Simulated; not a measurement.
# H2O2ZnC2, HSE06: a self-consistent calculation at fixed positions

Program: an electronic-structure code (development build), plane waves with its own PAW datasets. The cell is a known structure type with other elements put in, at an estimated volume. It was generated, and needn't be a real material.

## Input

Lengths are in Å, energies in eV and positions fractional. Keys for the starting density, mixing and convergence are left out.

```yaml
crystal:
  lattice:
    - [2.702022, 0.0, 0.0]
    - [-1.351011, 2.340024, 0.0]
    - [0.0, 0.0, 28.721106]
  atoms:
    - { symbol: H, position: [0.66667, 0.33333, 0.38533] }
    - { symbol: O, position: [0.66667, 0.33333, 0.41826] }
    - { symbol: Zn, position: [0.0, 0.0, 0.45852] }
    - { symbol: O, position: [0.33333, 0.66667, 0.49822] }
    - { symbol: H, position: [0.33333, 0.66667, 0.53125] }
    - { symbol: C, position: [0.33333, 0.66667, 0.61751] }
    - { symbol: C, position: [0.66667, 0.33333, 0.6175] }
kpoints:
  mp_grid: { grid: [5, 5, 1], shift: [0, 0, 0] }
magnetization:
  spin_polarized: false
scf:
  occupations: { method: fermi_dirac }
hamiltonian:
  pseudopotentials: { kind: paw }
  xc: hse06
basis:
  ecutwfc: 420
```

## Result

The hybrid ran on the mesh above. Its free energy and density were then corrected to a 8×8×1 mesh, by adding the change that a PBE run showed between the two meshes.

- Free energy: -4984.9568 eV per cell, -712.1367 eV per atom (its zero depends on the PAW datasets)
- Valence electrons: 34
- k-points at the start of the run: 5
- Spin: not polarised

Electrons near each atom are the smooth valence density's integral over a sphere (radii in Å: H 0.66, O 0.95, Zn 1.40, C 1.06). The spheres may overlap, only waves up to 11 Å⁻¹ are summed, and the values aren't ionic charges.

| Atom | Electrons |
|---|---|
| H 1 | 1.11 |
| O 2 | 6.03 |
| Zn 3 | 12.81 |
| O 4 | 6.03 |
| H 5 | 1.10 |
| C 6 | 4.13 |
| C 7 | 4.12 |

Long-wave Fourier components of the smooth valence density, as its integral over the cell times exp(-iG·r), in electrons:

| h k l | d, Å | Re | Im |
|---|---|---|---|
| 0 0 1 | 28.721 | -30.3 | -1.19 |
| 0 0 2 | 14.361 | 21.0 | 3.94 |
| 0 0 3 | 9.574 | -9.98 | -8.45 |
| 0 0 4 | 7.180 | 1.44 | 13.3 |
| 0 0 5 | 5.744 | 2.32 | -16.2 |
| 0 0 6 | 4.787 | -1.70 | 15.5 |
| 0 0 7 | 4.103 | -1.00 | -11.2 |
| 0 0 8 | 3.590 | 3.14 | 5.17 |
| 0 0 9 | 3.191 | -3.24 | 0.28 |
| 0 0 10 | 2.872 | 1.39 | -3.27 |
| 0 0 11 | 2.611 | 1.17 | 3.39 |
| 0 0 12 | 2.393 | -3.06 | -1.60 |
| 0 1 0 | 2.340 | 1.60 | 0.01 |
| 1 0 0 | 2.340 | 1.60 | -0.01 |

This state isn't known to be the ground state.
